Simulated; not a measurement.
# P2Ge4, a composed functional: a self-consistent calculation at fixed positions

Program: an electronic-structure code (development build), plane waves with its own PAW datasets. The cell is a known structure type with other elements put in, at an estimated volume. It was generated, and needn't be a real material.

## Input

Lengths are in Å, energies in eV and positions fractional. Keys for the starting density, mixing and convergence are left out.

```yaml
crystal:
  lattice:
    - [-4.367904, 2.531326, 0.0]
    - [0.0, 2.531326, 4.520112]
    - [4.367904, 2.531326, 0.0]
  atoms:
    - { symbol: P, position: [0.0, 0.0, 0.0] }
    - { symbol: P, position: [0.75, 0.5, 0.25] }
    - { symbol: Ge, position: [0.667, 0.0, 0.333] }
    - { symbol: Ge, position: [0.333, 0.0, 0.667] }
    - { symbol: Ge, position: [0.083, 0.5, 0.917] }
    - { symbol: Ge, position: [0.417, 0.5, 0.583] }
kpoints:
  mp_grid: { grid: [5, 4, 5], shift: [0.5, 0.5, 0.5] }
magnetization:
  spin_polarized: false
scf:
  occupations: { method: fermi_dirac, width: 0.1389 }
  lower_state_search: "off"
hamiltonian:
  pseudopotentials: { kind: paw }
  xc: { exchange: { rpw86: 0.15, slater: 0.85 }, correlation: vwn5 }
basis:
  ecutwfc: 420
```

## Result

- Free energy: -18418.7705 eV per cell, -3069.7951 eV per atom (its zero depends on the PAW datasets)
- Energy extrapolated to zero smearing: -18418.6754 eV per cell
- Valence electrons: 66
- k-points at the start of the run: 30
- Spin: not polarised

Electrons near each atom are the smooth valence density's integral over a sphere (radii in Å: P 1.39, Ge 1.40). The spheres may overlap, only waves up to 11 Å⁻¹ are summed, and the values aren't ionic charges.

| Atom | Electrons |
|---|---|
| P 1 | 4.36 |
| P 2 | 4.36 |
| Ge 3 | 12.83 |
| Ge 4 | 12.83 |
| Ge 5 | 12.83 |
| Ge 6 | 12.83 |

Long-wave Fourier components of the smooth valence density, as its integral over the cell times exp(-iG·r), in electrons:

| h k l | d, Å | Re | Im |
|---|---|---|---|
| 0 0 1 | 3.942 | -8.21 | 8.21 |
| 0 1 1 | 3.942 | -8.21 | -8.21 |
| 1 0 0 | 3.942 | -8.21 | -8.21 |
| 1 1 0 | 3.942 | -8.21 | 8.21 |
| 1 1 -1 | 3.141 | -16.0 | 0.00 |
| 1 -1 -1 | 3.141 | -16.0 | 0.00 |
| 0 1 -1 | 2.483 | -7.50 | 7.50 |
| 0 2 1 | 2.483 | -7.49 | 7.49 |
| 1 2 0 | 2.483 | -7.49 | -7.49 |
| 1 -1 0 | 2.483 | -7.50 | 7.50 |
| 1 0 -2 | 2.431 | 17.8 | -17.8 |
| 1 -1 -2 | 2.431 | 17.8 | 17.8 |
| 2 0 -1 | 2.431 | 17.8 | -17.8 |
| 2 1 -1 | 2.431 | 17.8 | 17.8 |

This state isn't known to be the ground state.
